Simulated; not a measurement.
# O9K, PBE: a self-consistent calculation at fixed positions

Program: an electronic-structure code (development build), plane waves with its own PAW datasets. The system is an isolated atom, molecule or cluster in a periodic box.

## Input

Lengths are in Å, energies in eV and positions fractional. Keys for the starting density, mixing and convergence are left out.

```yaml
crystal:
  lattice:
    - [15.064143, 0.0, 0.0]
    - [0.0, 13.845278, 0.0]
    - [0.0, 0.0, 15.22029]
  atoms:
    - { symbol: O, position: [0.365524828, 0.341343338, 0.603078755], spin: 0.1 }
    - { symbol: O, position: [0.520929578, 0.389985416, 0.68098463], spin: 0.1 }
    - { symbol: K, position: [0.485334317, 0.471814614, 0.507789752], spin: 0.1 }
    - { symbol: O, position: [0.347731558, 0.357083002, 0.419979958], spin: 0.1 }
    - { symbol: O, position: [0.486223547, 0.423076869, 0.31901537], spin: 0.1 }
    - { symbol: O, position: [0.493561459, 0.643398918, 0.610805465], spin: 0.1 }
    - { symbol: O, position: [0.334372093, 0.594475007, 0.533708401], spin: 0.1 }
    - { symbol: O, position: [0.476072138, 0.658656662, 0.432711484], spin: 0.1 }
    - { symbol: O, position: [0.647730058, 0.471677729, 0.402127815], spin: 0.1 }
    - { symbol: O, position: [0.665627907, 0.454054119, 0.582648516], spin: 0.1 }
kpoints:
  mp_grid: { grid: [1, 1, 1], shift: [0.0, 0.0, 0.0] }
magnetization:
  spin_polarized: true
scf:
  occupations: { method: gaussian, width: 0.1394 }
hamiltonian:
  pseudopotentials: { kind: paw }
  xc: pbe
basis:
  ecutwfc: 420
```

## Result

- Free energy: -6601.0533 eV per cell, -660.1053 eV per atom (its zero depends on the PAW datasets)
- Energy extrapolated to zero smearing: -6601.0236 eV per cell
- Valence electrons: 63
- k-points at the start of the run: 1
- Spin: collinear
- Total spin moment of the cell: about 17.0 μB

Electrons near each atom are the smooth valence density's integral over a sphere (radii in Å: O 0.95, K 1.40). The spheres may overlap, only waves up to 11 Å⁻¹ are summed, and the values aren't ionic charges. The spin moments are the program's own, from other spheres that don't overlap.

| Atom | Electrons | Spin moment, μB |
|---|---|---|
| O 1 | 5.04 | 1.81 |
| O 2 | 5.05 | 1.81 |
| K 3 | 7.82 | 0.00 |
| O 4 | 5.04 | 1.82 |
| O 5 | 5.05 | 1.82 |
| O 6 | 5.05 | 1.81 |
| O 7 | 5.05 | 1.81 |
| O 8 | 5.05 | 1.81 |
| O 9 | 5.04 | 1.82 |
| O 10 | 5.04 | 1.82 |

Long-wave Fourier components of the smooth valence density, as its integral over the cell times exp(-iG·r), in electrons:

| h k l | d, Å | Re | Im |
|---|---|---|---|
| 0 0 1 | 15.220 | -49.2 | 3.28 |
| 1 0 0 | 15.064 | -48.9 | -6.19 |
| 0 1 0 | 13.845 | -48.3 | -7.40 |
| 1 0 1 | 10.707 | 37.4 | 3.50 |
| 1 0 -1 | 10.707 | 36.9 | 8.57 |
| 0 1 1 | 10.242 | 38.1 | 1.69 |
| 0 1 -1 | 10.242 | 37.4 | 4.57 |
| 1 1 0 | 10.194 | 36.0 | 5.37 |
| 1 -1 0 | 10.194 | 38.6 | -2.76 |
| 1 1 1 | 8.470 | -28.2 | -0.62 |
| 1 1 -1 | 8.470 | -27.1 | -4.27 |
| 1 -1 1 | 8.470 | -28.8 | -1.06 |
| 1 -1 -1 | 8.470 | -29.4 | -1.29 |
| 0 0 2 | 7.610 | 19.7 | -4.64 |

This state isn't known to be the ground state.
